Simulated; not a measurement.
# IAs4O6K, PBEsol: a self-consistent calculation at fixed positions

Program: an electronic-structure code (development build), plane waves with its own PAW datasets. The cell is disordered. It was generated, and needn't be a real material.

## Input

Lengths are in Å, energies in eV and positions fractional. Keys for the starting density, mixing and convergence are left out.

```yaml
crystal:
  lattice:
    - [6.295821, 0.198154, 0.400485]
    - [-0.488856, 6.40423, -0.589812]
    - [1.174749, -0.022011, 6.049314]
  atoms:
    - { symbol: I, position: [0.622425, 0.872216, 0.583943] }
    - { symbol: As, position: [0.301633, 0.304848, 0.196962] }
    - { symbol: As, position: [0.887518, 0.479808, 0.481447] }
    - { symbol: As, position: [0.160714, 0.700525, 0.739993] }
    - { symbol: As, position: [0.154982, 0.908939, 0.356989] }
    - { symbol: O, position: [0.660182, 0.510747, 0.876997] }
    - { symbol: O, position: [0.488952, 0.489095, 0.476468] }
    - { symbol: O, position: [0.506681, 0.261023, 0.720767] }
    - { symbol: O, position: [0.591294, 0.67081, 0.201535] }
    - { symbol: O, position: [0.33285, 0.64864, 0.04555] }
    - { symbol: O, position: [0.932047, 0.635599, 0.119428] }
    - { symbol: K, position: [0.826136, 0.102208, 0.054019] }
kpoints:
  mp_grid: { grid: [3, 3, 3], shift: [0.5, 0.0, 0.5] }
magnetization:
  spin_polarized: false
scf:
  occupations: { method: gaussian, width: 0.0136 }
  lower_state_search: "off"
hamiltonian:
  pseudopotentials: { kind: paw }
  xc: pbesol
basis:
  ecutwfc: 420
```

## Result

- Free energy: -31541.5273 eV per cell, -2628.4606 eV per atom (its zero depends on the PAW datasets)
- Energy extrapolated to zero smearing: -31541.5266 eV per cell
- Valence electrons: 122
- k-points at the start of the run: 14
- Spin: not polarised

Electrons near each atom are the smooth valence density's integral over a sphere (radii in Å: I 1.40, As 1.40, O 0.95, K 1.40). The spheres may overlap, only waves up to 11 Å⁻¹ are summed, and the values aren't ionic charges.

| Atom | Electrons |
|---|---|
| I 1 | 14.89 |
| As 2 | 13.43 |
| As 3 | 13.49 |
| As 4 | 13.48 |
| As 5 | 13.51 |
| O 6 | 5.19 |
| O 7 | 5.24 |
| O 8 | 5.19 |
| O 9 | 5.18 |
| O 10 | 5.25 |
| O 11 | 5.25 |
| K 12 | 7.80 |

Long-wave Fourier components of the smooth valence density, as the integral over the cell of the density times exp(-iG·r), in electrons:

| h k l | d, Å | Re | Im |
|---|---|---|---|
| 0 1 0 | 6.410 | -15.7 | 19.9 |
| 1 0 0 | 6.106 | -3.22 | -4.30 |
| 0 0 1 | 5.934 | -14.8 | -8.42 |
| 1 0 1 | 4.909 | -11.3 | -12.6 |
| 0 1 -1 | 4.585 | 7.23 | -7.79 |
| 1 -1 0 | 4.475 | -1.19 | -9.24 |
| 1 1 0 | 4.369 | 2.35 | 4.46 |
| 0 1 1 | 4.156 | -13.0 | -9.85 |
| 1 -1 1 | 4.102 | 5.67 | -13.7 |
| 1 0 -1 | 3.808 | 9.32 | 1.40 |
| 1 1 1 | 3.721 | 0.88 | 15.3 |
| 1 1 -1 | 3.346 | 19.7 | 6.62 |
| 1 -1 -1 | 3.207 | 9.74 | 27.4 |
| 0 2 0 | 3.205 | -0.88 | 6.33 |

This state isn't known to be the ground state.
